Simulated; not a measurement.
# Os2P4, HSE06: a self-consistent calculation at fixed positions

Program: an electronic-structure code (development build), plane waves with its own PAW datasets. The cell is strained, with displaced atoms. It was generated, and needn't be a real material.

## Input

Lengths are in Å, energies in eV and positions fractional. Keys for the starting density, mixing and convergence are left out.

```yaml
crystal:
  lattice:
    - [5.171579, 0.014373, 0.039498]
    - [0.016604, 5.997684, -0.140564]
    - [0.022561, -0.069498, 2.872441]
  atoms:
    - { symbol: Os, position: [0.064299, 0.986723, 0.996507] }
    - { symbol: Os, position: [0.513478, 0.468625, 0.528553] }
    - { symbol: P, position: [0.134038, 0.396875, 0.958633] }
    - { symbol: P, position: [0.821568, 0.631821, 0.933334] }
    - { symbol: P, position: [0.660111, 0.070951, 0.472749] }
    - { symbol: P, position: [0.318652, 0.87653, 0.553497] }
kpoints:
  mp_grid: { grid: [2, 2, 4], shift: [0, 0, 0] }
magnetization:
  spin_polarized: false
scf:
  occupations: { method: methfessel_paxton, width: 0.0937 }
hamiltonian:
  pseudopotentials: { kind: paw }
  xc: hse06
basis:
  ecutwfc: 420
```

## Result

The hybrid ran on the mesh above. Its free energy and density were then corrected to a 4×3×6 mesh, by adding the change that a PBE run showed between the two meshes.

- Free energy: -25795.7035 eV per cell, -4299.2839 eV per atom (its zero depends on the PAW datasets)
- Valence electrons: 52
- k-points at the start of the run: 12
- Spin: not polarised

Electrons near each atom are the smooth valence density's integral over a sphere (radii in Å: Os 1.40, P 1.39). The spheres may overlap, only waves up to 11 Å⁻¹ are summed, and the values aren't ionic charges.

| Atom | Electrons |
|---|---|
| Os 1 | 15.72 |
| Os 2 | 15.16 |
| P 3 | 4.90 |
| P 4 | 5.16 |
| P 5 | 4.75 |
| P 6 | 6.28 |

Long-wave Fourier components of the smooth valence density, as the integral over the cell of the density times exp(-iG·r), in electrons:

| h k l | d, Å | Re | Im |
|---|---|---|---|
| 0 1 0 | 5.992 | 0.73 | -0.03 |
| 1 0 0 | 5.171 | -0.53 | -3.81 |
| 1 1 0 | 3.927 | 17.5 | -2.54 |
| 1 -1 0 | 3.903 | 16.8 | -7.94 |
| 0 2 0 | 2.996 | 18.6 | 5.34 |
| 0 0 1 | 2.870 | 0.08 | 3.15 |
| 0 1 -1 | 2.638 | 12.0 | 3.66 |
| 1 2 0 | 2.599 | 3.65 | -3.58 |
| 1 -2 0 | 2.586 | -4.16 | -0.76 |
| 2 0 0 | 2.586 | 10.5 | -7.25 |
| 0 1 1 | 2.542 | 11.1 | 0.29 |
| 1 0 1 | 2.526 | 16.7 | -4.33 |
| 1 0 -1 | 2.493 | 15.8 | -2.54 |
| 2 1 0 | 2.379 | -3.82 | -5.27 |

This state isn't known to be the ground state.
